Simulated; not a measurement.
# O2NaCu, r2SCAN: a self-consistent calculation at fixed positions

Program: an electronic-structure code (development build), plane waves with its own PAW datasets. The cell is strained, with displaced atoms. It was generated, and needn't be a real material.

## Input

Lengths are in Å, energies in eV and positions fractional. Keys for the starting density, mixing and convergence are left out.

```yaml
crystal:
  lattice:
    - [2.716453, -0.009092, 0.012196]
    - [1.340514, 5.188848, 0.014606]
    - [1.370974, -0.03262, 3.142986]
  atoms:
    - { symbol: O, position: [0.467131, 0.229564, 0.908475] }
    - { symbol: O, position: [0.579323, 0.771104, 0.090209] }
    - { symbol: Na, position: [0.020354, 0.499252, 0.493435] }
    - { symbol: Cu, position: [0.00121, 0.00676, 0.003684] }
kpoints:
  mp_grid: { grid: [7, 4, 6], shift: [0.0, 0.5, 0.5] }
magnetization:
  spin_polarized: false
scf:
  occupations: { method: cold, width: 0.0236 }
  lower_state_search: "off"
hamiltonian:
  pseudopotentials: { kind: paw }
  xc: r2scan
basis:
  ecutwfc: 500
```

## Result

- Free energy: -9256.3733 eV per cell, -2314.0933 eV per atom (its zero depends on the PAW datasets)
- Energy extrapolated to zero smearing: -9256.3733 eV per cell
- Valence electrons: 40
- k-points at the start of the run: 84
- Spin: not polarised

Electrons near each atom are the smooth valence density's integral over a sphere (radii in Å: O 0.95, Na 1.40, Cu 1.40). The spheres may overlap, only waves up to 11 Å⁻¹ are summed, and the values aren't ionic charges.

| Atom | Electrons |
|---|---|
| O 1 | 5.72 |
| O 2 | 5.67 |
| Na 3 | 8.51 |
| Cu 4 | 19.90 |

Long-wave Fourier components of the smooth valence density, as the integral over the cell of the density times exp(-iG·r), in electrons:

| h k l | d, Å | Re | Im |
|---|---|---|---|
| 0 1 0 | 5.193 | 10.5 | -0.75 |
| 0 0 1 | 3.137 | 15.6 | -0.58 |
| 0 1 -1 | 2.694 | 16.4 | -0.48 |
| 0 1 1 | 2.676 | 25.2 | -0.60 |
| 0 2 0 | 2.597 | 11.8 | -1.05 |
| 1 0 1 | 2.436 | 2.34 | 0.77 |
| 1 1 1 | 2.426 | 12.4 | -0.48 |
| 1 0 0 | 2.419 | 11.9 | 0.17 |
| 1 1 0 | 2.415 | 3.42 | 0.62 |
| 1 -1 1 | 2.036 | 21.4 | -0.99 |
| 1 -1 0 | 2.022 | 7.47 | 0.90 |
| 1 2 1 | 2.018 | 8.31 | -1.25 |
| 1 2 0 | 2.016 | 21.8 | -2.45 |
| 0 2 -1 | 2.007 | 0.28 | -0.48 |

This state isn't known to be the ground state.
